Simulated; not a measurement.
# ZrCs2Cl6, B3LYP: a self-consistent calculation at fixed positions

Program: an electronic-structure code (development build), plane waves with its own PAW datasets. The cell is a known structure type with other elements put in, at an estimated volume. It was generated, and needn't be a real material.

## Input

Lengths are in Å, energies in eV and positions fractional. Keys for the starting density, mixing and convergence are left out.

```yaml
crystal:
  lattice:
    - [0.0, 5.038991, 5.038991]
    - [5.038991, 0.0, 5.038991]
    - [5.038991, 5.038991, 0.0]
  atoms:
    - { symbol: Zr, position: [0.0, 0.0, 0.0] }
    - { symbol: Cs, position: [0.25, 0.25, 0.25] }
    - { symbol: Cs, position: [0.75, 0.75, 0.75] }
    - { symbol: Cl, position: [0.76, 0.24, 0.24] }
    - { symbol: Cl, position: [0.24, 0.76, 0.24] }
    - { symbol: Cl, position: [0.24, 0.76, 0.76] }
    - { symbol: Cl, position: [0.76, 0.24, 0.76] }
    - { symbol: Cl, position: [0.24, 0.24, 0.76] }
    - { symbol: Cl, position: [0.76, 0.76, 0.24] }
kpoints:
  mp_grid: { grid: [2, 2, 2], shift: [0, 0, 0] }
magnetization:
  spin_polarized: false
scf:
  occupations: { method: gaussian, width: 0.0209 }
hamiltonian:
  pseudopotentials: { kind: paw }
  xc: b3lyp
basis:
  ecutwfc: 420
```

## Result

The hybrid ran on the mesh above. Its free energy and density were then corrected to a 3×3×3 mesh, by adding the change that a BLYP run showed between the two meshes.

- Free energy: -22097.0555 eV per cell, -2455.2284 eV per atom (its zero depends on the PAW datasets)
- Valence electrons: 72
- k-points at the start of the run: 3
- Spin: not polarised

Electrons near each atom are the smooth valence density's integral over a sphere (radii in Å: Zr 1.40, Cs 1.40, Cl 1.28). The spheres may overlap, only waves up to 11 Å⁻¹ are summed, and the values aren't ionic charges.

| Atom | Electrons |
|---|---|
| Zr 1 | 10.09 |
| Cs 2 | 6.70 |
| Cs 3 | 6.70 |
| Cl 4 | 6.30 |
| Cl 5 | 6.30 |
| Cl 6 | 6.30 |
| Cl 7 | 6.30 |
| Cl 8 | 6.30 |
| Cl 9 | 6.30 |

Long-wave Fourier components of the smooth valence density, as its integral over the cell times exp(-iG·r), in electrons:

| h k l | d, Å | Re | Im |
|---|---|---|---|
| 0 0 1 | 5.819 | 11.6 | 0.00 |
| 0 1 0 | 5.819 | 11.6 | 0.00 |
| 1 0 0 | 5.819 | 11.6 | 0.00 |
| 1 1 1 | 5.819 | 11.6 | 0.00 |
| 0 1 1 | 5.039 | 8.31 | 0.00 |
| 1 0 1 | 5.039 | 8.31 | 0.00 |
| 1 1 0 | 5.039 | 8.31 | 0.00 |
| 0 1 -1 | 3.563 | 6.33 | 0.00 |
| 1 0 -1 | 3.563 | 6.33 | 0.00 |
| 1 1 2 | 3.563 | 6.33 | 0.00 |
| 1 2 1 | 3.563 | 6.33 | 0.00 |
| 1 -1 0 | 3.563 | 6.33 | 0.00 |
| 2 1 1 | 3.563 | 6.33 | 0.00 |
| 0 1 2 | 3.039 | 5.38 | 0.00 |

This state isn't known to be the ground state.
